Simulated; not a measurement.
# FePd3La, r2SCAN: a self-consistent calculation at fixed positions

Program: an electronic-structure code (development build), plane waves with its own PAW datasets. The cell is a known structure type with other elements put in, at an estimated volume. It was generated, and needn't be a real material.

## Input

Lengths are in Å, energies in eV and positions fractional. Keys for the starting density, mixing and convergence are left out.

```yaml
crystal:
  lattice:
    - [4.229636, 0.0, 0.0]
    - [0.0, 4.229636, 0.0]
    - [0.0, 0.0, 4.229636]
  atoms:
    - { symbol: Fe, position: [0.5, 0.5, 0.5] }
    - { symbol: Pd, position: [0.5, 0.5, 0.0] }
    - { symbol: Pd, position: [0.0, 0.5, 0.5] }
    - { symbol: Pd, position: [0.5, 0.0, 0.5] }
    - { symbol: La, position: [0.0, 0.0, 0.0] }
kpoints:
  mp_grid: { grid: [4, 4, 4], shift: [0.5, 0.5, 0.5] }
magnetization:
  spin_polarized: false
scf:
  occupations: { method: fermi_dirac, width: 0.0527 }
  lower_state_search: "off"
hamiltonian:
  pseudopotentials: { kind: paw }
  xc: r2scan
basis:
  ecutwfc: 500
```

## Result

- Free energy: -31703.4085 eV per cell, -6340.6817 eV per atom (its zero depends on the PAW datasets)
- Energy extrapolated to zero smearing: -31703.3850 eV per cell
- Valence electrons: 81
- k-points at the start of the run: 4
- Spin: not polarised

Electrons near each atom are the smooth valence density's integral over a sphere (radii in Å: Fe 1.40, Pd 1.40, La 1.40). The spheres may overlap, only waves up to 11 Å⁻¹ are summed, and the values aren't ionic charges.

| Atom | Electrons |
|---|---|
| Fe 1 | 18.22 |
| Pd 2 | 17.99 |
| Pd 3 | 17.99 |
| Pd 4 | 17.99 |
| La 5 | 8.41 |

Long-wave Fourier components of the smooth valence density, as its integral over the cell times exp(-iG·r), in electrons:

| h k l | d, Å | Re | Im |
|---|---|---|---|
| 0 0 1 | 4.230 | -21.4 | 0.00 |
| 0 1 0 | 4.230 | -21.4 | 0.00 |
| 1 0 0 | 4.230 | -21.4 | 0.00 |
| 0 1 1 | 2.991 | 3.80 | 0.00 |
| 0 1 -1 | 2.991 | 3.80 | 0.00 |
| 1 0 1 | 2.991 | 3.80 | 0.00 |
| 1 0 -1 | 2.991 | 3.80 | 0.00 |
| 1 1 0 | 2.991 | 3.80 | 0.00 |
| 1 -1 0 | 2.991 | 3.80 | 0.00 |
| 1 1 1 | 2.442 | 21.4 | 0.00 |
| 1 1 -1 | 2.442 | 21.4 | 0.00 |
| 1 -1 1 | 2.442 | 21.4 | 0.00 |
| 1 -1 -1 | 2.442 | 21.4 | 0.00 |
| 0 0 2 | 2.115 | 34.6 | 0.00 |

This state isn't known to be the ground state.
